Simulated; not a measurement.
# Pd2S, a composed functional: a self-consistent calculation at fixed positions

Program: an electronic-structure code (development build), plane waves with its own PAW datasets. The cell is a known structure type with other elements put in, at an estimated volume. It was generated, and needn't be a real material.

## Input

Lengths are in Å, energies in eV and positions fractional. Keys for the starting density, mixing and convergence are left out.

```yaml
crystal:
  lattice:
    - [0.0, 0.0, 3.940826]
    - [3.011249, 0.0, 0.0]
    - [1.505624, 4.365583, -1.970413]
  atoms:
    - { symbol: Pd, position: [0.339, 0.661, 0.678] }
    - { symbol: Pd, position: [0.661, 0.339, 0.322] }
    - { symbol: S, position: [0.0, 0.0, 0.0] }
kpoints:
  mp_grid: { grid: [5, 6, 4], shift: [0.5, 0.0, 0.5] }
magnetization:
  spin_polarized: false
scf:
  occupations: { method: fermi_dirac, width: 0.0296 }
  lower_state_search: "off"
hamiltonian:
  pseudopotentials: { kind: paw }
  xc: { exchange: { rpw86: 0.1, slater: 0.9 }, correlation: lyp }
basis:
  ecutwfc: 420
```

## Result

- Free energy: -14484.1008 eV per cell, -4828.0336 eV per atom (its zero depends on the PAW datasets)
- Energy extrapolated to zero smearing: -14484.0970 eV per cell
- Valence electrons: 42
- k-points at the start of the run: 60
- Spin: not polarised

Electrons near each atom are the smooth valence density's integral over a sphere (radii in Å: Pd 1.40, S 1.32). The spheres may overlap, only waves up to 11 Å⁻¹ are summed, and the values aren't ionic charges.

| Atom | Electrons |
|---|---|
| Pd 1 | 17.05 |
| Pd 2 | 17.05 |
| S 3 | 4.97 |

Long-wave Fourier components of the smooth valence density, as its integral over the cell times exp(-iG·r), in electrons:

| h k l | d, Å | Re | Im |
|---|---|---|---|
| 0 0 1 | 4.366 | -8.69 | 0.00 |
| 1 0 0 | 3.592 | -10.7 | 0.00 |
| 1 0 -1 | 3.592 | -10.7 | 0.00 |
| 0 1 0 | 2.847 | -9.54 | 0.00 |
| 0 1 1 | 2.847 | -9.54 | 0.00 |
| 1 1 0 | 2.393 | 20.1 | 0.00 |
| 1 -1 -1 | 2.393 | 20.1 | 0.00 |
| 1 0 1 | 2.341 | 19.5 | 0.00 |
| 1 0 -2 | 2.341 | 19.5 | 0.00 |
| 0 0 2 | 2.183 | -9.20 | 0.00 |
| 1 1 -1 | 2.098 | -5.97 | 0.00 |
| 1 1 1 | 2.098 | -5.97 | 0.00 |
| 1 -1 0 | 2.098 | -5.97 | 0.00 |
| 1 -1 -2 | 2.098 | -5.97 | 0.00 |

This state isn't known to be the ground state.
